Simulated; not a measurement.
# P3Si6, LDA: a self-consistent calculation at fixed positions

Program: an electronic-structure code (development build), plane waves with its own PAW datasets. The cell is a known structure type with other elements put in, then strained and with its atoms displaced. It was generated, and needn't be a real material.

## Input

Lengths are in Å, energies in eV and positions fractional. Keys for the starting density, mixing and convergence are left out.

```yaml
crystal:
  lattice:
    - [3.182308, 5.512505, 0.061903]
    - [-3.072097, 5.448875, -0.021429]
    - [0.048102, 0.013488, 3.619891]
  atoms:
    - { symbol: P, position: [0.336167, 0.340392, 0.985409] }
    - { symbol: P, position: [0.670168, 0.658133, 0.006992] }
    - { symbol: Si, position: [0.258067, 0.746308, 0.002617] }
    - { symbol: Si, position: [0.748993, 0.999317, 0.992123] }
    - { symbol: Si, position: [0.002183, 0.254773, 0.004677] }
    - { symbol: Si, position: [0.593038, 0.414038, 0.503391] }
    - { symbol: Si, position: [0.405994, 0.99864, 0.496304] }
    - { symbol: Si, position: [0.00112, 0.591282, 0.498606] }
    - { symbol: P, position: [0.996435, 0.010754, 0.475534] }
kpoints:
  mp_grid: { grid: [4, 4, 5], shift: [0.0, 0.5, 0.0] }
magnetization:
  spin_polarized: false
scf:
  occupations: { method: fermi_dirac }
  lower_state_search: "off"
hamiltonian:
  pseudopotentials: { kind: paw }
  xc: lda
total_charge: -1
basis:
  ecutwfc: 420
```

## Result

- Free energy: -5813.5160 eV per cell, -645.9462 eV per atom (its zero depends on the PAW datasets)
- Energy extrapolated to zero smearing: -5813.4493 eV per cell
- Valence electrons: 40
- k-points at the start of the run: 40
- Spin: not polarised

Electrons near each atom are the smooth valence density's integral over a sphere (radii in Å: P 1.39, Si 1.40). The spheres may overlap, only waves up to 11 Å⁻¹ are summed, and the values aren't ionic charges.

| Atom | Electrons |
|---|---|
| P 1 | 4.97 |
| P 2 | 5.01 |
| Si 3 | 3.80 |
| Si 4 | 3.72 |
| Si 5 | 3.84 |
| Si 6 | 3.47 |
| Si 7 | 3.39 |
| Si 8 | 3.40 |
| P 9 | 5.24 |

Long-wave Fourier components of the smooth valence density, as its integral over the cell times exp(-iG·r), in electrons:

| h k l | d, Å | Re | Im |
|---|---|---|---|
| 1 1 0 | 5.480 | 1.08 | -0.35 |
| 1 0 0 | 5.478 | 0.79 | 0.09 |
| 0 1 0 | 5.384 | 0.37 | -0.15 |
| 0 0 1 | 3.619 | 2.52 | -0.28 |
| 2 1 0 | 3.182 | 2.97 | -0.17 |
| 1 2 0 | 3.127 | 2.99 | -0.08 |
| 1 -1 0 | 3.126 | 3.06 | 0.22 |
| 1 0 1 | 3.057 | -1.73 | -0.40 |
| 0 1 -1 | 3.031 | -2.15 | 0.41 |
| 1 1 1 | 3.030 | -2.02 | -0.17 |
| 1 1 -1 | 3.010 | -1.34 | 0.42 |
| 1 0 -1 | 2.983 | -1.91 | 0.37 |
| 0 1 1 | 2.977 | -1.73 | -0.22 |
| 2 2 0 | 2.740 | 0.35 | -0.13 |

This state isn't known to be the ground state.
